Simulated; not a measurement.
# YSb, HSE06 with spin-orbit coupling: a self-consistent calculation at fixed positions

Program: an electronic-structure code (development build), plane waves with its own PAW datasets. The cell is a known structure type with other elements put in, then strained and with its atoms displaced. It was generated, and needn't be a real material.

## Input

Lengths are in Å, energies in eV and positions fractional. Keys for the starting density, mixing and convergence are left out.

```yaml
crystal:
  lattice:
    - [0.008062, 3.029918, 3.027447]
    - [3.03025, 0.005672, 3.029838]
    - [3.029879, 3.031938, 0.006042]
  atoms:
    - { symbol: "Y", position: [0.561242, 0.545132, 0.406574] }
    - { symbol: Sb, position: [0.985093, 0.042227, 0.951072] }
kpoints:
  mp_grid: { grid: [3, 3, 3], shift: [0, 0, 0] }
magnetization:
  noncollinear: true
  spin_orbit: true
scf:
  occupations: { method: fermi_dirac }
hamiltonian:
  pseudopotentials: { kind: paw_fr }
  xc: hse06
basis:
  ecutwfc: 420
```

## Result

The hybrid ran on the mesh above. Its free energy and density were then corrected to a 5×5×5 mesh, by adding the change that a PBE run showed between the two meshes.

- Free energy: -10339.2687 eV per cell, -5169.6343 eV per atom (its zero depends on the PAW datasets)
- Valence electrons: 26
- k-points at the start of the run: 14
- Spin: spinor wavefunctions, with every site's spin moment under 0.01 μB

Electrons near each atom are the smooth valence density's integral over a sphere (radii in Å: Y 1.40, Sb 1.40). The spheres may overlap, only waves up to 11 Å⁻¹ are summed, and the values aren't ionic charges.

| Atom | Electrons |
|---|---|
| Y 1 | 8.87 |
| Sb 2 | 13.43 |

Long-wave Fourier components of the smooth valence density, as its integral over the cell times exp(-iG·r), in electrons:

| h k l | d, Å | Re | Im |
|---|---|---|---|
| 1 1 1 | 3.502 | 3.92 | 1.88 |
| 0 1 0 | 3.494 | 3.88 | -0.94 |
| 0 0 1 | 3.493 | 4.54 | -0.34 |
| 1 0 0 | 3.490 | 4.39 | 3.26 |
| 1 0 1 | 3.028 | 13.4 | 4.57 |
| 0 1 1 | 3.026 | 14.0 | 1.93 |
| 1 1 0 | 3.026 | 13.0 | -4.74 |
| 1 1 2 | 2.143 | 8.53 | 4.27 |
| 1 2 1 | 2.143 | 9.25 | -1.96 |
| 2 1 1 | 2.142 | 9.03 | -0.02 |
| 0 1 -1 | 2.139 | 7.36 | -5.86 |
| 1 -1 0 | 2.138 | 9.11 | 1.89 |
| 1 0 -1 | 2.137 | 7.95 | -3.99 |
| 2 1 2 | 1.828 | 2.08 | 2.36 |

This state isn't known to be the ground state.
